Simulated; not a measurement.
# Ca7N2Ge3, r2SCAN: a self-consistent calculation at fixed positions

Program: an electronic-structure code (development build), plane waves with its own PAW datasets. The cell is a known structure type with other elements put in, then strained and with its atoms displaced. It was generated, and needn't be a real material.

## Input

Lengths are in Å, energies in eV and positions fractional. Keys for the starting density, mixing and convergence are left out.

```yaml
crystal:
  lattice:
    - [4.503214, -0.002567, 0.028561]
    - [2.258094, -11.466421, 0.031826]
    - [-0.028444, 0.006916, -4.536573]
  atoms:
    - { symbol: Ca, position: [0.997591, 0.000564, 0.004062] }
    - { symbol: "N", position: [0.106609, 0.792952, 0.996062] }
    - { symbol: "N", position: [0.89875, 0.20433, 0.001124] }
    - { symbol: Ca, position: [0.393961, 0.201969, 0.000981] }
    - { symbol: Ca, position: [0.600111, 0.799122, 0.00303] }
    - { symbol: Ca, position: [0.190976, 0.603476, 0.000917] }
    - { symbol: Ca, position: [0.804361, 0.395337, 0.003689] }
    - { symbol: Ge, position: [0.294299, 0.416368, 0.497607] }
    - { symbol: Ge, position: [0.709656, 0.588366, 0.494506] }
    - { symbol: Ge, position: [0.501207, 0.998949, 0.495766] }
    - { symbol: Ca, position: [0.100627, 0.803727, 0.500341] }
    - { symbol: Ca, position: [0.90905, 0.197681, 0.505814] }
kpoints:
  mp_grid: { grid: [4, 2, 4], shift: [0.0, 0.5, 0.0] }
magnetization:
  spin_polarized: false
scf:
  occupations: { method: methfessel_paxton, width: 0.0542 }
  lower_state_search: "off"
hamiltonian:
  pseudopotentials: { kind: paw }
  xc: r2scan
basis:
  ecutwfc: 500
```

## Result

- Free energy: -26439.0199 eV per cell, -2203.2517 eV per atom (its zero depends on the PAW datasets)
- Energy extrapolated to zero smearing: -26439.0195 eV per cell
- Valence electrons: 122
- k-points at the start of the run: 16
- Spin: not polarised

Electrons near each atom are the smooth valence density's integral over a sphere (radii in Å: Ca 1.40, N 1.02, Ge 1.40). The spheres may overlap, only waves up to 11 Å⁻¹ are summed, and the values aren't ionic charges.

| Atom | Electrons |
|---|---|
| Ca 1 | 8.66 |
| N 2 | 5.00 |
| N 3 | 5.00 |
| Ca 4 | 8.75 |
| Ca 5 | 8.76 |
| Ca 6 | 8.74 |
| Ca 7 | 8.72 |
| Ge 8 | 12.87 |
| Ge 9 | 12.86 |
| Ge 10 | 13.01 |
| Ca 11 | 8.73 |
| Ca 12 | 8.72 |

Long-wave Fourier components of the smooth valence density, as its integral over the cell times exp(-iG·r), in electrons:

| h k l | d, Å | Re | Im |
|---|---|---|---|
| 0 1 0 | 11.465 | -0.56 | 0.33 |
| 0 2 0 | 5.732 | 2.59 | -0.15 |
| 0 0 1 | 4.536 | -3.80 | -1.12 |
| 1 1 0 | 4.420 | 0.54 | -0.29 |
| 1 0 0 | 4.418 | 2.01 | -0.36 |
| 0 1 -1 | 4.223 | 5.59 | -0.62 |
| 0 1 1 | 4.214 | 6.03 | -0.19 |
| 1 2 0 | 3.882 | -2.14 | -0.74 |
| 1 -1 0 | 3.878 | -1.99 | 0.47 |
| 0 3 0 | 3.822 | -4.28 | 0.25 |
| 0 2 -1 | 3.562 | -18.5 | 0.85 |
| 0 2 1 | 3.552 | -18.4 | -0.90 |
| 1 3 0 | 3.215 | -19.9 | 1.89 |
| 1 -2 0 | 3.211 | -19.9 | 0.91 |

This state isn't known to be the ground state.
